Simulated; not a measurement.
# Sn2LiRh2, r2SCAN: a self-consistent calculation at fixed positions

Program: an electronic-structure code (development build), plane waves with its own PAW datasets. The cell is a known structure type with other elements put in, at an estimated volume. It was generated, and needn't be a real material.

## Input

Lengths are in Å, energies in eV and positions fractional. Keys for the starting density, mixing and convergence are left out.

```yaml
crystal:
  lattice:
    - [0.0, 4.0713456, 0.0]
    - [4.0713456, 0.0, 0.0]
    - [2.0356728, 2.0356728, -5.12477118]
  atoms:
    - { symbol: Sn, position: [0.372, 0.372, 0.256] }
    - { symbol: Sn, position: [0.628, 0.628, 0.744] }
    - { symbol: Li, position: [0.0, 0.0, 0.0] }
    - { symbol: Rh, position: [0.75, 0.25, 0.5] }
    - { symbol: Rh, position: [0.25, 0.75, 0.5] }
kpoints:
  mp_grid: { grid: [5, 5, 4], shift: [0.5, 0.5, 0.0] }
magnetization:
  spin_polarized: false
scf:
  occupations: { method: cold, width: 0.1935 }
  lower_state_search: "off"
hamiltonian:
  pseudopotentials: { kind: paw }
  xc: r2scan
basis:
  ecutwfc: 500
```

## Result

- Free energy: -25112.6674 eV per cell, -5022.5335 eV per atom (its zero depends on the PAW datasets)
- Energy extrapolated to zero smearing: -25112.6664 eV per cell
- Valence electrons: 65
- k-points at the start of the run: 33
- Spin: not polarised

Electrons near each atom are the smooth valence density's integral over a sphere (radii in Å: Sn 1.40, Li 1.40, Rh 1.40). The spheres may overlap, only waves up to 11 Å⁻¹ are summed, and the values aren't ionic charges.

| Atom | Electrons |
|---|---|
| Sn 1 | 13.01 |
| Sn 2 | 13.01 |
| Li 3 | 2.50 |
| Rh 4 | 16.88 |
| Rh 5 | 16.88 |

Long-wave Fourier components of the smooth valence density, as its integral over the cell times exp(-iG·r), in electrons:

| h k l | d, Å | Re | Im |
|---|---|---|---|
| 0 0 1 | 5.125 | -27.3 | 0.00 |
| 0 1 0 | 3.784 | -11.4 | 0.00 |
| 0 1 1 | 3.784 | -11.4 | 0.00 |
| 1 0 0 | 3.784 | -11.4 | 0.00 |
| 1 0 1 | 3.784 | -11.4 | 0.00 |
| 1 1 1 | 2.879 | -3.28 | 0.00 |
| 1 -1 0 | 2.879 | -3.29 | 0.00 |
| 0 1 2 | 2.617 | 12.4 | 0.00 |
| 0 1 -1 | 2.617 | 12.4 | 0.00 |
| 1 0 2 | 2.617 | 12.4 | 0.00 |
| 1 0 -1 | 2.617 | 12.4 | 0.00 |
| 0 0 2 | 2.562 | 6.01 | 0.00 |
| 1 1 0 | 2.510 | 19.2 | 0.00 |
| 1 1 2 | 2.510 | 19.2 | 0.00 |

This state isn't known to be the ground state.
